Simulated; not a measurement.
# Ba2Rb2F2, r2SCAN: a self-consistent calculation at fixed positions

Program: an electronic-structure code (development build), plane waves with its own PAW datasets. The cell is a known structure type with other elements put in, at an estimated volume. It was generated, and needn't be a real material.

## Input

Lengths are in Å, energies in eV and positions fractional. Keys for the starting density, mixing and convergence are left out.

```yaml
crystal:
  lattice:
    - [4.72378, 0.0, 0.0]
    - [0.0, 4.72378, 0.0]
    - [0.0, 0.0, 7.797171]
  atoms:
    - { symbol: Ba, position: [0.25, 0.25, 0.1911] }
    - { symbol: Ba, position: [0.75, 0.75, 0.8089] }
    - { symbol: Rb, position: [0.25, 0.25, 0.6497] }
    - { symbol: Rb, position: [0.75, 0.75, 0.3503] }
    - { symbol: F, position: [0.75, 0.25, 0.0] }
    - { symbol: F, position: [0.25, 0.75, 0.0] }
kpoints:
  mp_grid: { grid: [4, 4, 3], shift: [0.0, 0.0, 0.0] }
magnetization:
  spin_polarized: false
scf:
  occupations: { method: fermi_dirac, width: 0.0765 }
  lower_state_search: "off"
hamiltonian:
  pseudopotentials: { kind: paw }
  xc: r2scan
basis:
  ecutwfc: 500
```

## Result

- Free energy: -20107.0136 eV per cell, -3351.1689 eV per atom (its zero depends on the PAW datasets)
- Energy extrapolated to zero smearing: -20106.9751 eV per cell
- Valence electrons: 52
- k-points at the start of the run: 12
- Spin: not polarised

Electrons near each atom are the smooth valence density's integral over a sphere (radii in Å: Ba 1.40, Rb 1.40, F 0.96). The spheres may overlap, only waves up to 11 Å⁻¹ are summed, and the values aren't ionic charges.

| Atom | Electrons |
|---|---|
| Ba 1 | 7.39 |
| Ba 2 | 7.39 |
| Rb 3 | 7.54 |
| Rb 4 | 7.54 |
| F 5 | 6.70 |
| F 6 | 6.70 |

Long-wave Fourier components of the smooth valence density, as its integral over the cell times exp(-iG·r), in electrons:

| h k l | d, Å | Re | Im |
|---|---|---|---|
| 0 0 1 | 7.797 | 10.1 | 0.00 |
| 0 1 1 | 4.040 | -0.72 | 0.00 |
| 0 1 -1 | 4.040 | 0.72 | 0.00 |
| 1 0 1 | 4.040 | -0.72 | 0.00 |
| 1 0 -1 | 4.040 | 0.72 | 0.00 |
| 0 0 2 | 3.899 | 1.83 | 0.00 |
| 1 1 0 | 3.340 | -5.45 | 0.00 |
| 1 -1 0 | 3.340 | 5.45 | 0.00 |
| 1 1 1 | 3.070 | 13.4 | 0.00 |
| 1 1 -1 | 3.070 | 13.4 | 0.00 |
| 1 -1 1 | 3.070 | -13.4 | 0.00 |
| 1 -1 -1 | 3.070 | -13.4 | 0.00 |
| 0 1 2 | 3.007 | -12.6 | 0.00 |
| 0 1 -2 | 3.007 | 12.6 | 0.00 |

This state isn't known to be the ground state.
